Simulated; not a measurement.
# O6Ti2Hg2, LDA: a self-consistent calculation at fixed positions

Program: an electronic-structure code (development build), plane waves with its own PAW datasets. The cell is disordered. It was generated, and needn't be a real material.

## Input

Lengths are in Å, energies in eV and positions fractional. Keys for the starting density, mixing and convergence are left out.

```yaml
crystal:
  lattice:
    - [4.407867, 0.260943, 0.790848]
    - [0.581559, 4.814465, 0.31295]
    - [-0.164865, 0.153234, 5.581622]
  atoms:
    - { symbol: O, position: [0.381021, 0.774121, 0.425522] }
    - { symbol: O, position: [0.729682, 0.387639, 0.149018] }
    - { symbol: O, position: [0.323677, 0.599255, 0.878027] }
    - { symbol: O, position: [0.085697, 0.863747, 0.66637] }
    - { symbol: O, position: [0.571866, 0.949702, 0.719472] }
    - { symbol: O, position: [0.735923, 0.671863, 0.907836] }
    - { symbol: Ti, position: [0.886749, 0.882892, 0.281558] }
    - { symbol: Ti, position: [0.720546, 0.387554, 0.585265] }
    - { symbol: Hg, position: [0.306532, 0.230316, 0.323792] }
    - { symbol: Hg, position: [0.155653, 0.201235, 0.895202] }
kpoints:
  mp_grid: { grid: [4, 4, 3], shift: [0.0, 0.0, 0.0] }
magnetization:
  spin_polarized: false
scf:
  occupations: { method: fermi_dirac }
  lower_state_search: "off"
hamiltonian:
  pseudopotentials: { kind: paw }
  xc: lda
basis:
  ecutwfc: 420
```

## Result

- Free energy: -35259.5007 eV per cell, -3525.9501 eV per atom (its zero depends on the PAW datasets)
- Energy extrapolated to zero smearing: -35259.3730 eV per cell
- Valence electrons: 100
- k-points at the start of the run: 26
- Spin: not polarised

Electrons near each atom are the smooth valence density's integral over a sphere (radii in Å: O 0.95, Ti 1.40, Hg 1.40). The spheres may overlap, only waves up to 11 Å⁻¹ are summed, and the values aren't ionic charges.

| Atom | Electrons |
|---|---|
| O 1 | 5.47 |
| O 2 | 5.47 |
| O 3 | 5.39 |
| O 4 | 5.36 |
| O 5 | 5.45 |
| O 6 | 5.34 |
| Ti 7 | 10.58 |
| Ti 8 | 10.69 |
| Hg 9 | 18.88 |
| Hg 10 | 18.86 |

Long-wave Fourier components of the smooth valence density, as its integral over the cell times exp(-iG·r), in electrons:

| h k l | d, Å | Re | Im |
|---|---|---|---|
| 0 0 1 | 5.513 | -1.62 | 0.43 |
| 0 1 0 | 4.765 | 5.15 | -16.4 |
| 1 0 0 | 4.367 | 1.10 | -11.3 |
| 0 1 1 | 3.721 | -8.75 | -5.79 |
| 1 0 1 | 3.673 | 7.48 | -1.92 |
| 1 1 0 | 3.545 | -8.80 | -10.2 |
| 0 1 -1 | 3.499 | 2.24 | -1.39 |
| 1 1 1 | 3.219 | 4.84 | -2.09 |
| 1 0 -1 | 3.218 | 8.26 | -5.48 |
| 1 -1 0 | 2.969 | 21.5 | -7.93 |
| 1 1 -1 | 2.791 | -18.1 | -10.0 |
| 0 0 2 | 2.757 | -9.76 | 19.3 |
| 1 -1 1 | 2.675 | 3.27 | 0.48 |
| 1 -1 -1 | 2.558 | 15.6 | 15.7 |

This state isn't known to be the ground state.
